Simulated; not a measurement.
# Li2B2O4, r2SCAN: a self-consistent calculation at fixed positions

Program: an electronic-structure code (development build), plane waves with its own PAW datasets. The cell matches entry 9009881 of the Crystallography Open Database, at 0.979 times its volume per atom.

## Input

Lengths are in Å, energies in eV and positions fractional. Keys for the starting density, mixing and convergence are left out.

```yaml
crystal:
  lattice:
    - [-2.08308162, 2.08308162, 3.23237316]
    - [2.08308162, -2.08308162, 3.23237316]
    - [2.08308162, 2.08308162, -3.23237316]
  atoms:
    - { symbol: Li, position: [0.5, 0.5, 0.0] }
    - { symbol: Li, position: [0.25, 0.75, 0.5] }
    - { symbol: B, position: [0.0, 0.0, 0.0] }
    - { symbol: B, position: [0.75, 0.25, 0.5] }
    - { symbol: O, position: [0.375, 0.2824, 0.4074] }
    - { symbol: O, position: [0.7176, 0.125, 0.0926] }
    - { symbol: O, position: [0.875, 0.9676, 0.5926] }
    - { symbol: O, position: [0.0324, 0.625, 0.9074] }
kpoints:
  mp_grid: { grid: [5, 5, 6], shift: [0.5, 0.5, 0.5] }
magnetization:
  spin_polarized: false
scf:
  occupations: { method: fermi_dirac }
  lower_state_search: "off"
hamiltonian:
  pseudopotentials: { kind: paw }
  xc: r2scan
basis:
  ecutwfc: 500
```

## Result

- Free energy: -3007.7917 eV per cell, -375.9740 eV per atom (its zero depends on the PAW datasets)
- Energy extrapolated to zero smearing: -3007.7917 eV per cell
- Valence electrons: 36
- k-points at the start of the run: 45
- Spin: not polarised

Electrons near each atom are the smooth valence density's integral over a sphere (radii in Å: Li 1.40, B 1.15, O 0.95). The spheres may overlap, only waves up to 11 Å⁻¹ are summed, and the values aren't ionic charges.

| Atom | Electrons |
|---|---|
| Li 1 | 3.89 |
| Li 2 | 3.89 |
| B 3 | 5.05 |
| B 4 | 5.05 |
| O 5 | 6.04 |
| O 6 | 6.04 |
| O 7 | 6.04 |
| O 8 | 6.04 |

Long-wave Fourier components of the smooth valence density, as its integral over the cell times exp(-iG·r), in electrons:

| h k l | d, Å | Re | Im |
|---|---|---|---|
| 0 1 0 | 3.502 | 3.20 | -3.20 |
| 0 1 -1 | 3.502 | 3.20 | 3.20 |
| 1 0 0 | 3.502 | 3.20 | 3.20 |
| 1 0 -1 | 3.502 | 3.20 | -3.20 |
| 2 0 -1 | 2.177 | 4.32 | -11.6 |
| 0 2 -1 | 2.177 | 4.32 | -11.6 |
| 1 1 0 | 2.177 | 4.32 | 11.6 |
| 1 1 -2 | 2.177 | 4.32 | 11.6 |
| 1 -1 1 | 2.083 | -5.05 | 0.00 |
| 1 -1 -1 | 2.083 | -5.05 | 0.00 |
| 1 2 -2 | 1.914 | -3.40 | 3.40 |
| 1 2 -1 | 1.914 | -3.40 | -3.40 |
| 2 1 -2 | 1.914 | -3.40 | -3.40 |
| 2 1 -1 | 1.914 | -3.40 | 3.40 |

This state isn't known to be the ground state.
